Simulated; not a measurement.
# Se4Ga2Ag2, PBE: a self-consistent calculation at fixed positions

Program: an electronic-structure code (development build), plane waves with its own PAW datasets. The cell is a slab in vacuum. It was generated, and needn't be a real material.

## Input

Lengths are in Å, energies in eV and positions fractional. Keys for the starting density, mixing and convergence are left out.

```yaml
crystal:
  lattice:
    - [5.823532, 0.0, 0.0]
    - [-2.841196, 5.779102, 0.0]
    - [0.0, 0.0, 21.14463327]
  atoms:
    - { symbol: Se, position: [0.219328, 0.240404, 0.59800674] }
    - { symbol: Se, position: [0.387254, 0.375897, 0.42753134] }
    - { symbol: Ga, position: [0.473427, 0.265685, 0.52524677] }
    - { symbol: Ga, position: [0.774699, 0.890212, 0.58223925] }
    - { symbol: Se, position: [0.596649, 0.952684, 0.49864523] }
    - { symbol: Se, position: [0.924879, 0.528162, 0.5617678] }
    - { symbol: Ag, position: [0.949534, 0.045519, 0.40199326] }
    - { symbol: Ag, position: [0.17991, 0.681504, 0.45672835] }
kpoints:
  mp_grid: { grid: [4, 3, 1], shift: [0.0, 0.0, 0.0] }
magnetization:
  spin_polarized: false
scf:
  occupations: { method: fermi_dirac }
  lower_state_search: "off"
hamiltonian:
  pseudopotentials: { kind: paw }
  xc: pbe
efield:
  axis: 3
  dipole_correction: true
basis:
  ecutwfc: 420
```

## Result

- Free energy: -44622.3718 eV per cell, -5577.7965 eV per atom (its zero depends on the PAW datasets)
- Energy extrapolated to zero smearing: -44622.3368 eV per cell
- Valence electrons: 128
- k-points at the start of the run: 7
- Spin: not polarised

Electrons near each atom are the smooth valence density's integral over a sphere (radii in Å: Se 1.40, Ga 1.40, Ag 1.40). The spheres may overlap, only waves up to 11 Å⁻¹ are summed, and the values aren't ionic charges.

| Atom | Electrons |
|---|---|
| Se 1 | 15.18 |
| Se 2 | 15.03 |
| Ga 3 | 12.53 |
| Ga 4 | 11.95 |
| Se 5 | 15.29 |
| Se 6 | 14.87 |
| Ag 7 | 17.88 |
| Ag 8 | 18.01 |

Long-wave Fourier components of the smooth valence density, as its integral over the cell times exp(-iG·r), in electrons:

| h k l | d, Å | Re | Im |
|---|---|---|---|
| 0 0 1 | 21.145 | -115 | 0.54 |
| 0 0 2 | 10.572 | 81.1 | -0.82 |
| 0 0 3 | 7.048 | -37.7 | 0.72 |
| 0 1 0 | 5.779 | 6.91 | -11.3 |
| 0 1 1 | 5.575 | -2.60 | 4.61 |
| 0 1 -1 | 5.575 | -7.43 | 11.9 |
| 0 0 4 | 5.286 | -1.48 | -0.28 |
| 1 0 0 | 5.226 | 6.28 | -9.17 |
| 1 -1 0 | 5.175 | 16.4 | 8.85 |
| 1 0 1 | 5.073 | -7.28 | 7.22 |
| 1 0 -1 | 5.073 | 1.80 | 8.55 |
| 0 1 2 | 5.071 | -3.84 | 4.81 |
| 0 1 -2 | 5.071 | 4.82 | -5.90 |
| 1 -1 1 | 5.027 | -5.12 | -7.78 |

This state isn't known to be the ground state.
